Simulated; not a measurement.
# NbH2, r2SCAN: a self-consistent calculation at fixed positions

Program: an electronic-structure code (development build), plane waves with its own PAW datasets. The cell is strained, with displaced atoms. It was generated, and needn't be a real material.

## Input

Lengths are in Å, energies in eV and positions fractional. Keys for the starting density, mixing and convergence are left out.

```yaml
crystal:
  lattice:
    - [-0.031273, 2.149067, 2.247992]
    - [2.191637, -0.027339, 2.244057]
    - [2.16835, 2.121846, -0.004052]
  atoms:
    - { symbol: Nb, position: [0.018347, 0.01981, 0.978262] }
    - { symbol: H, position: [0.223118, 0.25566, 0.271233] }
    - { symbol: H, position: [0.73664, 0.713289, 0.793913] }
kpoints:
  mp_grid: { grid: [7, 7, 7], shift: [0.0, 0.0, 0.5] }
magnetization:
  spin_polarized: false
scf:
  occupations: { method: fermi_dirac }
  lower_state_search: "off"
hamiltonian:
  pseudopotentials: { kind: paw }
  xc: r2scan
basis:
  ecutwfc: 500
```

## Result

- Free energy: -4595.9885 eV per cell, -1531.9962 eV per atom (its zero depends on the PAW datasets)
- Energy extrapolated to zero smearing: -4595.9736 eV per cell
- Valence electrons: 15
- k-points at the start of the run: 172
- Spin: not polarised

Electrons near each atom are the smooth valence density's integral over a sphere (radii in Å: Nb 1.40, H 0.66). The spheres may overlap, only waves up to 11 Å⁻¹ are summed, and the values aren't ionic charges.

| Atom | Electrons |
|---|---|
| Nb 1 | 11.80 |
| H 2 | 0.83 |
| H 3 | 0.82 |

Long-wave Fourier components of the smooth valence density, as its integral over the cell times exp(-iG·r), in electrons:

| h k l | d, Å | Re | Im |
|---|---|---|---|
| 1 0 0 | 2.561 | 5.59 | -0.65 |
| 0 1 0 | 2.555 | 5.34 | -0.72 |
| 0 0 1 | 2.517 | 5.44 | 0.74 |
| 1 1 1 | 2.511 | 5.40 | -0.57 |
| 1 1 0 | 2.248 | 3.42 | -1.35 |
| 0 1 1 | 2.195 | 3.37 | 0.17 |
| 1 0 1 | 2.149 | 3.23 | 0.17 |
| 1 0 -1 | 1.573 | 2.64 | -0.28 |
| 1 2 1 | 1.568 | 2.64 | -0.37 |
| 1 -1 0 | 1.555 | 2.64 | 0.03 |
| 0 1 -1 | 1.553 | 2.54 | -0.30 |
| 2 1 1 | 1.553 | 2.60 | -0.33 |
| 1 1 2 | 1.517 | 2.46 | -0.06 |
| 2 1 0 | 1.351 | 1.14 | -0.40 |

This state isn't known to be the ground state.
